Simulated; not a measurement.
# O2Bi2F2Ca2, a composed functional: a self-consistent calculation at fixed positions

Program: an electronic-structure code (development build), plane waves with its own PAW datasets. The cell is strained, with displaced atoms. It was generated, and needn't be a real material.

## Input

Lengths are in Å, energies in eV and positions fractional. Keys for the starting density, mixing and convergence are left out.

```yaml
crystal:
  lattice:
    - [2.559232, 2.567992, -1.3e-05]
    - [2.603629, -2.612389, 0.013793]
    - [-0.034938, 0.035006, -13.418723]
  atoms:
    - { symbol: O, position: [0.235908, 0.248914, 0.000449] }
    - { symbol: O, position: [0.749844, 0.708307, 0.002947] }
    - { symbol: Bi, position: [0.276786, 0.747774, 0.907048] }
    - { symbol: Bi, position: [0.722709, 0.218563, 0.096877] }
    - { symbol: F, position: [0.233425, 0.235966, 0.509526] }
    - { symbol: F, position: [0.761413, 0.772222, 0.497108] }
    - { symbol: Ca, position: [0.231807, 0.739307, 0.602976] }
    - { symbol: Ca, position: [0.783967, 0.250241, 0.399396] }
kpoints:
  mp_grid: { grid: [5, 5, 2], shift: [0.5, 0.5, 0.5] }
magnetization:
  spin_polarized: false
scf:
  occupations: { method: gaussian, width: 0.1434 }
  lower_state_search: "off"
hamiltonian:
  pseudopotentials: { kind: paw }
  xc: { exchange: rpw86, correlation: pbe }
basis:
  ecutwfc: 420
```

## Result

- Free energy: -31414.3177 eV per cell, -3926.7897 eV per atom (its zero depends on the PAW datasets)
- Energy extrapolated to zero smearing: -31414.3147 eV per cell
- Valence electrons: 76
- k-points at the start of the run: 25
- Spin: not polarised

Electrons near each atom are the smooth valence density's integral over a sphere (radii in Å: O 0.95, Bi 1.40, F 0.96, Ca 1.40). The spheres may overlap, only waves up to 11 Å⁻¹ are summed, and the values aren't ionic charges.

| Atom | Electrons |
|---|---|
| O 1 | 5.76 |
| O 2 | 5.76 |
| Bi 3 | 12.82 |
| Bi 4 | 12.81 |
| F 5 | 6.76 |
| F 6 | 6.76 |
| Ca 7 | 8.53 |
| Ca 8 | 8.51 |

Long-wave Fourier components of the smooth valence density, as its integral over the cell times exp(-iG·r), in electrons:

| h k l | d, Å | Re | Im |
|---|---|---|---|
| 0 0 1 | 13.418 | 6.48 | -0.02 |
| 0 0 2 | 6.709 | 38.7 | -1.09 |
| 0 0 3 | 4.473 | -1.82 | 0.52 |
| 0 1 0 | 3.688 | 1.38 | -0.03 |
| 1 0 0 | 3.626 | 0.44 | -0.08 |
| 0 1 -1 | 3.563 | 16.2 | 1.50 |
| 0 1 1 | 3.550 | -17.9 | -1.11 |
| 1 0 -1 | 3.500 | -22.5 | 0.17 |
| 1 0 1 | 3.500 | 13.0 | -0.37 |
| 0 0 4 | 3.355 | -1.77 | -0.45 |
| 0 1 -2 | 3.242 | 5.55 | 1.41 |
| 0 1 2 | 3.222 | -4.45 | -1.17 |
| 1 0 -2 | 3.190 | -2.55 | -0.71 |
| 1 0 2 | 3.190 | 4.49 | 0.36 |

This state isn't known to be the ground state.
